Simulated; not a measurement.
# B, PBEsol: a self-consistent calculation at fixed positions

Program: an electronic-structure code (development build), plane waves with its own PAW datasets. The system is an isolated atom, molecule or cluster in a periodic box.

## Input

Lengths are in Å, energies in eV and positions fractional. Keys for the starting density, mixing and convergence are left out.

```yaml
crystal:
  lattice:
    - [10.930581, 0.0, 0.0]
    - [0.0, 8.708024, 0.0]
    - [0.0, 0.0, 8.412585]
  atoms:
    - { symbol: B, position: [0.371989, 0.975901, 0.587923] }
kpoints:
  mp_grid: { grid: [1, 1, 1], shift: [0.0, 0.0, 0.0] }
magnetization:
  spin_polarized: false
scf:
  occupations: { method: fermi_dirac }
  lower_state_search: "off"
hamiltonian:
  pseudopotentials: { kind: paw }
  xc: pbesol
basis:
  ecutwfc: 420
```

## Result

- Free energy: -145.8434 eV per cell, -145.8434 eV per atom (its zero depends on the PAW datasets)
- Energy extrapolated to zero smearing: -145.7082 eV per cell
- Valence electrons: 3
- k-points at the start of the run: 1
- Spin: not polarised

Electrons near each atom are the smooth valence density's integral over a sphere (radii in Å: B 1.15). The spheres may overlap, only waves up to 11 Å⁻¹ are summed, and the values aren't ionic charges.

| Atom | Electrons |
|---|---|
| B 1 | 1.87 |

Long-wave Fourier components of the smooth valence density, as its integral over the cell times exp(-iG·r), in electrons:

| h k l | d, Å | Re | Im |
|---|---|---|---|
| 1 0 0 | 10.931 | -1.92 | -1.99 |
| 0 1 0 | 8.708 | 2.61 | 0.40 |
| 0 0 1 | 8.413 | -2.23 | 1.38 |
| 1 1 0 | 6.811 | -1.41 | -2.00 |
| 1 -1 0 | 6.811 | -1.94 | -1.48 |
| 1 0 1 | 6.667 | 2.35 | 0.60 |
| 1 0 -1 | 6.667 | 0.52 | 2.37 |
| 0 1 1 | 6.050 | -2.14 | 0.91 |
| 0 1 -1 | 6.050 | -1.77 | -1.50 |
| 2 0 0 | 5.465 | -0.08 | 2.19 |
| 1 1 1 | 5.293 | 1.98 | 0.84 |
| 1 1 -1 | 5.293 | 0.14 | 2.15 |
| 1 -1 1 | 5.293 | 2.14 | 0.22 |
| 1 -1 -1 | 5.293 | 0.77 | 2.01 |

This state isn't known to be the ground state.
